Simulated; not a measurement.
# C4H4, PBE: a self-consistent calculation at fixed positions

Program: an electronic-structure code (development build), plane waves with its own PAW datasets. The cell is disordered. It was generated, and needn't be a real material.

## Input

Lengths are in Å, energies in eV and positions fractional. Keys for the starting density, mixing and convergence are left out.

```yaml
crystal:
  lattice:
    - [5.02263, 0.132798, 0.551833]
    - [0.046394, 4.352217, 1.076361]
    - [0.126651, 0.657247, 5.056066]
  atoms:
    - { symbol: C, position: [0.583185, 0.848937, 0.155747] }
    - { symbol: C, position: [0.617465, 0.307224, 0.623998] }
    - { symbol: C, position: [0.123153, 0.559111, 0.481743] }
    - { symbol: C, position: [0.007596, 0.191336, 0.181394] }
    - { symbol: H, position: [0.908868, 0.871709, 0.777037] }
    - { symbol: H, position: [0.239929, 0.96609, 0.869166] }
    - { symbol: H, position: [0.487805, 0.815809, 0.625712] }
    - { symbol: H, position: [0.46823, 0.423846, 0.03309] }
kpoints:
  mp_grid: { grid: [4, 4, 4], shift: [0.0, 0.0, 0.5] }
magnetization:
  spin_polarized: false
scf:
  occupations: { method: fermi_dirac }
  lower_state_search: "off"
hamiltonian:
  pseudopotentials: { kind: paw }
  xc: pbe
basis:
  ecutwfc: 420
```

## Result

- Free energy: -1036.1121 eV per cell, -129.5140 eV per atom (its zero depends on the PAW datasets)
- Energy extrapolated to zero smearing: -1036.0378 eV per cell
- Valence electrons: 20
- k-points at the start of the run: 32
- Spin: not polarised

Electrons near each atom are the smooth valence density's integral over a sphere (radii in Å: C 1.06, H 0.66). The spheres may overlap, only waves up to 11 Å⁻¹ are summed, and the values aren't ionic charges.

| Atom | Electrons |
|---|---|
| C 1 | 2.84 |
| C 2 | 2.84 |
| C 3 | 2.82 |
| C 4 | 2.81 |
| H 5 | 0.41 |
| H 6 | 0.40 |
| H 7 | 0.40 |
| H 8 | 0.40 |

Long-wave Fourier components of the smooth valence density, as the integral over the cell of the density times exp(-iG·r), in electrons:

| h k l | d, Å | Re | Im |
|---|---|---|---|
| 1 0 0 | 5.007 | -0.50 | 0.75 |
| 0 0 1 | 4.716 | -1.35 | -1.76 |
| 0 1 0 | 4.177 | -0.10 | -0.95 |
| 0 1 1 | 3.897 | 4.48 | -0.83 |
| 1 0 1 | 3.664 | -1.01 | -1.02 |
| 1 1 1 | 3.260 | -3.54 | -1.14 |
| 1 0 -1 | 3.241 | -0.32 | 2.21 |
| 1 1 0 | 3.229 | 0.27 | -0.13 |
| 1 -1 0 | 3.186 | -1.39 | 2.67 |
| 1 -1 -1 | 2.919 | -1.55 | 2.25 |
| 0 1 -1 | 2.685 | 2.55 | 1.04 |
| 2 0 0 | 2.503 | 3.15 | -4.08 |
| 0 1 2 | 2.467 | -4.12 | -0.04 |
| 1 -1 1 | 2.429 | 6.10 | 0.65 |

This state isn't known to be the ground state.
